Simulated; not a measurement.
# TeF2Eu2, PBE with spin-orbit coupling: a self-consistent calculation at fixed positions

Program: an electronic-structure code (development build), plane waves with its own PAW datasets. The cell is a known structure type with other elements put in, at an estimated volume. It was generated, and needn't be a real material.

## Input

Lengths are in Å, energies in eV and positions fractional. Keys for the starting density, mixing and convergence are left out.

```yaml
crystal:
  lattice:
    - [0.0, 4.02874, 0.0]
    - [4.02874, 0.0, 0.0]
    - [2.01437, 2.01437, -6.373569]
  atoms:
    - { symbol: Te, position: [0.0, 0.0, 0.0] }
    - { symbol: F, position: [0.25, 0.75, 0.5] }
    - { symbol: F, position: [0.75, 0.25, 0.5] }
    - { symbol: Eu, position: [0.33969, 0.33969, 0.32062], spin: 7, spin_axis: [0.16163, -0.83029, 0.53338] }
    - { symbol: Eu, position: [0.66031, 0.66031, 0.67938], spin: 7, spin_axis: [0.16163, -0.83029, 0.53338] }
kpoints:
  mp_grid: { grid: [5, 5, 3], shift: [0.0, 0.0, 0.5] }
magnetization:
  noncollinear: true
  spin_orbit: true
scf:
  occupations: { method: fermi_dirac, width: 0.112 }
hamiltonian:
  pseudopotentials: { kind: paw_fr }
  xc: pbe
basis:
  ecutwfc: 420
```

## Result

- Free energy: -26158.9472 eV per cell, -5231.7894 eV per atom (its zero depends on the PAW datasets)
- Energy extrapolated to zero smearing: -26158.9143 eV per cell
- Valence electrons: 64
- k-points at the start of the run: 38
- Spin: spinor wavefunctions
- Total spin moment of the cell: about (-0.5, -0.5, 13.9) μB

Electrons near each atom are the smooth valence density's integral over a sphere (radii in Å: Te 1.40, F 0.96, Eu 1.40). The spheres may overlap, only waves up to 11 Å⁻¹ are summed, and the values aren't ionic charges. The spin moments are the program's own, under a smooth weight round each atom that overlaps its neighbours', so an atom can show some of a neighbour's spin and they needn't add up to the total.

| Atom | Electrons | Spin moment (x, y, z), μB |
|---|---|---|
| Te 1 | 14.20 | 0.00, 0.00, -0.03 |
| F 2 | 6.79 | -0.01, -0.01, 0.23 |
| F 3 | 6.79 | -0.01, -0.01, 0.23 |
| Eu 4 | 14.95 | -0.24, -0.25, 6.42 |
| Eu 5 | 14.95 | -0.24, -0.25, 6.42 |

Long-wave Fourier components of the smooth valence density, as its integral over the cell times exp(-iG·r), in electrons:

| h k l | d, Å | Re | Im |
|---|---|---|---|
| 0 0 1 | 6.374 | -11.6 | 0.00 |
| 0 1 0 | 3.841 | -1.12 | 0.00 |
| 0 1 1 | 3.841 | -1.12 | 0.00 |
| 1 0 0 | 3.841 | -1.12 | 0.00 |
| 1 0 1 | 3.841 | -1.12 | 0.00 |
| 0 0 2 | 3.187 | 8.19 | 0.00 |
| 0 1 2 | 2.924 | 28.3 | 0.00 |
| 0 1 -1 | 2.924 | 28.3 | 0.00 |
| 1 0 2 | 2.924 | 28.3 | 0.00 |
| 1 0 -1 | 2.924 | 28.3 | 0.00 |
| 1 1 1 | 2.849 | 17.0 | 0.00 |
| 1 -1 0 | 2.849 | 17.0 | 0.00 |
| 1 1 0 | 2.601 | 10.8 | 0.00 |
| 1 1 2 | 2.601 | 10.8 | 0.00 |

This state isn't known to be the ground state.
